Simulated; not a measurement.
# F12Mo2Na2, a composed functional: a self-consistent calculation at fixed positions

Program: an electronic-structure code (development build), plane waves with its own PAW datasets. The cell is a slab in vacuum. It was generated, and needn't be a real material.

## Input

Lengths are in Å, energies in eV and positions fractional. Keys for the starting density, mixing and convergence are left out.

```yaml
crystal:
  lattice:
    - [5.820651, 0.0, 0.0]
    - [2.911881, -5.016956, 0.0]
    - [0.0, 0.0, 18.820423]
  atoms:
    - { symbol: F, position: [0.080023, 0.477695, 0.216479] }
    - { symbol: F, position: [0.410113, 0.828681, 0.464612] }
    - { symbol: F, position: [0.354115, 0.350783, 0.111495] }
    - { symbol: F, position: [0.701744, 0.690001, 0.358708] }
    - { symbol: F, position: [0.359233, 0.931264, 0.105238] }
    - { symbol: F, position: [0.6792, 0.26941, 0.360503] }
    - { symbol: F, position: [0.064815, 0.078063, 0.218044] }
    - { symbol: F, position: [0.396821, 0.408623, 0.463698] }
    - { symbol: F, position: [0.50585, 0.055759, 0.218898] }
    - { symbol: F, position: [0.827554, 0.406446, 0.466222] }
    - { symbol: F, position: [0.92352, 0.346761, 0.108103] }
    - { symbol: F, position: [0.261167, 0.684243, 0.355331] }
    - { symbol: Mo, position: [0.211643, 0.219474, 0.162821] }
    - { symbol: Mo, position: [0.530192, 0.553411, 0.412498] }
    - { symbol: Na, position: [0.535463, 0.553203, 0.036518] }
    - { symbol: Na, position: [0.885223, 0.883154, 0.287468] }
kpoints:
  mp_grid: { grid: [4, 4, 1], shift: [0.0, 0.0, 0.0] }
magnetization:
  spin_polarized: false
scf:
  occupations: { method: fermi_dirac }
  lower_state_search: "off"
hamiltonian:
  pseudopotentials: { kind: paw }
  xc:
    exchange: { pbe: { weight: 1.0, kappa: 1.2, mu: 0.1988 } }
    correlation: pbesol
basis:
  ecutwfc: 420
```

## Result

- Free energy: -22594.0141 eV per cell, -1412.1259 eV per atom (its zero depends on the PAW datasets)
- Energy extrapolated to zero smearing: -22593.7757 eV per cell
- Valence electrons: 130
- k-points at the start of the run: 10
- Spin: not polarised

Electrons near each atom are the smooth valence density's integral over a sphere (radii in Å: F 0.96, Mo 1.40, Na 1.40). The spheres may overlap, only waves up to 11 Å⁻¹ are summed, and the values aren't ionic charges.

| Atom | Electrons |
|---|---|
| F 1 | 6.96 |
| F 2 | 6.85 |
| F 3 | 6.92 |
| F 4 | 6.78 |
| F 5 | 6.82 |
| F 6 | 6.87 |
| F 7 | 6.83 |
| F 8 | 6.85 |
| F 9 | 6.80 |
| F 10 | 6.77 |
| F 11 | 6.83 |
| F 12 | 6.87 |
| Mo 13 | 16.09 |
| Mo 14 | 15.96 |
| Na 15 | 8.17 |
| Na 16 | 8.31 |

Long-wave Fourier components of the smooth valence density, as the integral over the cell of the density times exp(-iG·r), in electrons:

| h k l | d, Å | Re | Im |
|---|---|---|---|
| 0 0 1 | 18.820 | -11.2 | -83.9 |
| 0 0 2 | 9.410 | -0.43 | 0.63 |
| 0 0 3 | 6.274 | -17.8 | -34.1 |
| 1 1 0 | 5.035 | 5.00 | -19.8 |
| 1 0 0 | 5.034 | -19.4 | -10.1 |
| 0 1 0 | 5.017 | -19.1 | -9.21 |
| 1 1 1 | 4.864 | -24.6 | 3.01 |
| 1 1 -1 | 4.864 | -13.5 | -7.49 |
| 1 0 1 | 4.863 | 2.99 | -13.8 |
| 1 0 -1 | 4.863 | 19.6 | -16.8 |
| 0 1 1 | 4.848 | 3.71 | -14.6 |
| 0 1 -1 | 4.848 | 20.4 | -17.6 |
| 0 0 4 | 4.705 | -12.6 | 17.3 |
| 1 1 2 | 4.440 | 12.4 | 10.4 |

This state isn't known to be the ground state.
